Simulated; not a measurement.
# ZrS2Na, PBEsol: a self-consistent calculation at fixed positions

Program: an electronic-structure code (development build), plane waves with its own PAW datasets. The cell is a known structure type with other elements put in, at an estimated volume. It was generated, and needn't be a real material.

## Input

Lengths are in Å, energies in eV and positions fractional. Keys for the starting density, mixing and convergence are left out.

```yaml
crystal:
  lattice:
    - [3.870922, 0.0, 0.0]
    - [-1.935461, 3.352321, 0.0]
    - [0.0, -2.234877, 6.407556]
  atoms:
    - { symbol: Zr, position: [0.0, 0.0, 0.0] }
    - { symbol: S, position: [0.259, 0.518, 0.777] }
    - { symbol: S, position: [0.741, 0.482, 0.223] }
    - { symbol: Na, position: [0.5, 0.0, 0.5] }
kpoints:
  mp_grid: { grid: [5, 6, 3], shift: [0.5, 0.0, 0.0] }
magnetization:
  spin_polarized: false
scf:
  occupations: { method: methfessel_paxton, width: 0.1569 }
  lower_state_search: "off"
hamiltonian:
  pseudopotentials: { kind: paw }
  xc: pbesol
basis:
  ecutwfc: 420
```

## Result

- Free energy: -7380.2672 eV per cell, -1845.0668 eV per atom (its zero depends on the PAW datasets)
- Energy extrapolated to zero smearing: -7380.2662 eV per cell
- Valence electrons: 33
- k-points at the start of the run: 46
- Spin: not polarised

Electrons near each atom are the smooth valence density's integral over a sphere (radii in Å: Zr 1.40, S 1.32, Na 1.40). The spheres may overlap, only waves up to 11 Å⁻¹ are summed, and the values aren't ionic charges.

| Atom | Electrons |
|---|---|
| Zr 1 | 9.94 |
| S 2 | 5.40 |
| S 3 | 5.40 |
| Na 4 | 8.30 |

Long-wave Fourier components of the smooth valence density, as its integral over the cell times exp(-iG·r), in electrons:

| h k l | d, Å | Re | Im |
|---|---|---|---|
| 0 0 1 | 6.408 | 3.44 | 0.00 |
| 0 1 -1 | 3.303 | -0.74 | 0.00 |
| 1 0 0 | 3.303 | -0.74 | 0.00 |
| 1 -1 0 | 3.303 | -0.74 | 0.00 |
| 0 0 2 | 3.204 | 7.54 | 0.00 |
| 0 1 0 | 3.165 | 7.25 | 0.00 |
| 1 0 -1 | 3.165 | 7.24 | 0.00 |
| 1 -1 1 | 3.165 | 7.25 | 0.00 |
| 0 1 -2 | 2.749 | 16.0 | 0.00 |
| 1 0 1 | 2.749 | 16.0 | 0.00 |
| 1 -1 -1 | 2.749 | 16.0 | 0.00 |
| 0 1 1 | 2.527 | -2.49 | 0.00 |
| 1 0 -2 | 2.527 | -2.50 | 0.00 |
| 1 -1 2 | 2.527 | -2.48 | 0.00 |

This state isn't known to be the ground state.
